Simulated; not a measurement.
# Cr2W2O12Sr4, PBE +U: a self-consistent calculation at fixed positions

Program: an electronic-structure code (development build), plane waves with its own PAW datasets. The cell is a known structure type with other elements put in, at an estimated volume. It was generated, and needn't be a real material.

## Input

Lengths are in Å, energies in eV and positions fractional. Keys for the starting density, mixing and convergence are left out.

```yaml
crystal:
  lattice:
    - [0.0, 7.83708087, 7.83708087]
    - [3.91854044, 0.0, 3.91854044]
    - [3.91854044, 3.91854044, 0.0]
  atoms:
    - { symbol: Cr, position: [0.25, 0.5, 0.5] }
    - { symbol: Cr, position: [0.75, 0.5, 0.5] }
    - { symbol: W, position: [0.0, 0.0, 0.0] }
    - { symbol: W, position: [0.5, 0.0, 0.0] }
    - { symbol: O, position: [0.3625, 0.275, 0.275] }
    - { symbol: O, position: [0.8625, 0.275, 0.275] }
    - { symbol: O, position: [0.1375, 0.725, 0.275] }
    - { symbol: O, position: [0.6375, 0.725, 0.275] }
    - { symbol: O, position: [0.1375, 0.725, 0.725] }
    - { symbol: O, position: [0.6375, 0.725, 0.725] }
    - { symbol: O, position: [0.3625, 0.275, 0.725] }
    - { symbol: O, position: [0.8625, 0.275, 0.725] }
    - { symbol: O, position: [0.1375, 0.275, 0.725] }
    - { symbol: O, position: [0.6375, 0.275, 0.725] }
    - { symbol: O, position: [0.3625, 0.725, 0.275] }
    - { symbol: O, position: [0.8625, 0.725, 0.275] }
    - { symbol: Sr, position: [0.125, 0.25, 0.25] }
    - { symbol: Sr, position: [0.625, 0.25, 0.25] }
    - { symbol: Sr, position: [0.375, 0.75, 0.75] }
    - { symbol: Sr, position: [0.875, 0.75, 0.75] }
kpoints:
  mp_grid: { grid: [2, 4, 4], shift: [0.5, 0.0, 0.0] }
magnetization:
  spin_polarized: true
scf:
  occupations: { method: fermi_dirac }
hamiltonian:
  pseudopotentials: { kind: paw }
  xc: pbe
  hubbard:
    projectors: all-electron-ortho-atomic
    sites: [{ species: Cr, l: d, u_eff: 2.62 }]
basis:
  ecutwfc: 420
```

## Result

- Free energy: -48518.7241 eV per cell, -2425.9362 eV per atom (its zero depends on the PAW datasets)
- Energy extrapolated to zero smearing: -48518.6007 eV per cell
- Valence electrons: 168
- k-points at the start of the run: 16 (the crystal's symmetry wasn't imposed)
- Spin: collinear
- Total spin moment of the cell: about 3.2 μB

Electrons near each atom are the smooth valence density's integral over a sphere (radii in Å: Cr 1.40, W 1.40, O 0.95, Sr 1.40). The spheres may overlap, only waves up to 11 Å⁻¹ are summed, and the values aren't ionic charges. The spin moments are the program's own, from other spheres that don't overlap.

| Atom | Electrons | Spin moment, μB |
|---|---|---|
| Cr 1 | 16.75 | 1.68 |
| Cr 2 | 16.75 | 1.68 |
| W 3 | 12.28 | -0.38 |
| W 4 | 12.28 | -0.38 |
| O 5 | 5.76 | 0.00 |
| O 6 | 5.76 | 0.00 |
| O 7 | 5.76 | 0.00 |
| O 8 | 5.76 | 0.00 |
| O 9 | 5.76 | 0.00 |
| O 10 | 5.76 | 0.00 |
| O 11 | 5.76 | 0.00 |
| O 12 | 5.76 | 0.00 |
| O 13 | 5.76 | 0.00 |
| O 14 | 5.76 | 0.00 |
| O 15 | 5.76 | 0.00 |
| O 16 | 5.76 | 0.00 |
| Sr 17 | 8.06 | 0.01 |
| Sr 18 | 8.06 | 0.01 |
| Sr 19 | 8.06 | 0.01 |
| Sr 20 | 8.06 | 0.01 |

Long-wave Fourier components of the smooth valence density, as its integral over the cell times exp(-iG·r), in electrons:

| h k l | d, Å | Re | Im |
|---|---|---|---|
| 0 0 1 | 4.525 | -12.6 | 0.00 |
| 0 1 0 | 4.525 | -12.6 | 0.00 |
| 2 1 1 | 4.525 | -12.6 | 0.00 |
| 2 0 0 | 4.525 | -12.6 | 0.00 |
| 0 1 1 | 3.918 | 36.9 | 0.00 |
| 2 0 1 | 3.918 | 36.9 | 0.00 |
| 2 1 0 | 3.918 | 36.9 | 0.00 |
| 2 2 1 | 2.771 | 32.0 | 0.00 |
| 0 1 -1 | 2.771 | 32.0 | 0.00 |
| 2 1 2 | 2.771 | 32.0 | 0.00 |
| 2 0 -1 | 2.771 | 32.0 | 0.00 |
| 2 -1 0 | 2.771 | 32.0 | 0.00 |
| 4 1 1 | 2.771 | 32.0 | 0.00 |
| 2 2 2 | 2.363 | -2.90 | 0.00 |

This state isn't known to be the ground state.
